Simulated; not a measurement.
# KSb, a composed functional: a self-consistent calculation at fixed positions

Program: an electronic-structure code (development build), plane waves with its own PAW datasets. The cell is a known structure type with other elements put in, then strained and with its atoms displaced. It was generated, and needn't be a real material.

## Input

Lengths are in Å, energies in eV and positions fractional. Keys for the starting density, mixing and convergence are left out.

```yaml
crystal:
  lattice:
    - [4.078203, -0.007765, 0.038042]
    - [-0.007765, 3.885295, -0.014107]
    - [0.038042, -0.014107, 3.928806]
  atoms:
    - { symbol: K, position: [0.50864, 0.458043, 0.512202] }
    - { symbol: Sb, position: [0.097278, 0.951981, 0.987477] }
kpoints:
  mp_grid: { grid: [5, 5, 5], shift: [0.0, 0.5, 0.0] }
magnetization:
  spin_polarized: false
scf:
  occupations: { method: fermi_dirac, width: 0.0672 }
  lower_state_search: "off"
hamiltonian:
  pseudopotentials: { kind: paw }
  xc: { exchange: slater, correlation: lda }
basis:
  ecutwfc: 420
```

## Result

- Free energy: -7832.1833 eV per cell, -3916.0916 eV per atom (its zero depends on the PAW datasets)
- Energy extrapolated to zero smearing: -7832.1734 eV per cell
- Valence electrons: 24
- k-points at the start of the run: 63
- Spin: not polarised

Electrons near each atom are the smooth valence density's integral over a sphere (radii in Å: K 1.40, Sb 1.40). The spheres may overlap, only waves up to 11 Å⁻¹ are summed, and the values aren't ionic charges.

| Atom | Electrons |
|---|---|
| K 1 | 7.93 |
| Sb 2 | 13.00 |

Long-wave Fourier components of the smooth valence density, as its integral over the cell times exp(-iG·r), in electrons:

| h k l | d, Å | Re | Im |
|---|---|---|---|
| 1 0 0 | 4.078 | 2.68 | -5.95 |
| 0 0 1 | 3.928 | 4.56 | 1.32 |
| 0 1 0 | 3.885 | 4.32 | 1.59 |
| 1 0 1 | 2.856 | 12.0 | -4.92 |
| 1 -1 0 | 2.818 | 9.60 | -8.11 |
| 1 1 0 | 2.808 | 12.5 | -1.57 |
| 1 0 -1 | 2.803 | 11.1 | -5.19 |
| 0 1 -1 | 2.772 | 12.4 | 3.37 |
| 0 1 1 | 2.752 | 12.1 | 3.90 |
| 1 -1 1 | 2.310 | 1.12 | -3.63 |
| 1 1 1 | 2.293 | 2.92 | -2.05 |
| 1 1 -1 | 2.276 | 2.69 | -3.60 |
| 1 -1 -1 | 2.270 | 0.10 | -4.74 |
| 2 0 0 | 2.039 | 5.05 | -5.97 |

This state isn't known to be the ground state.
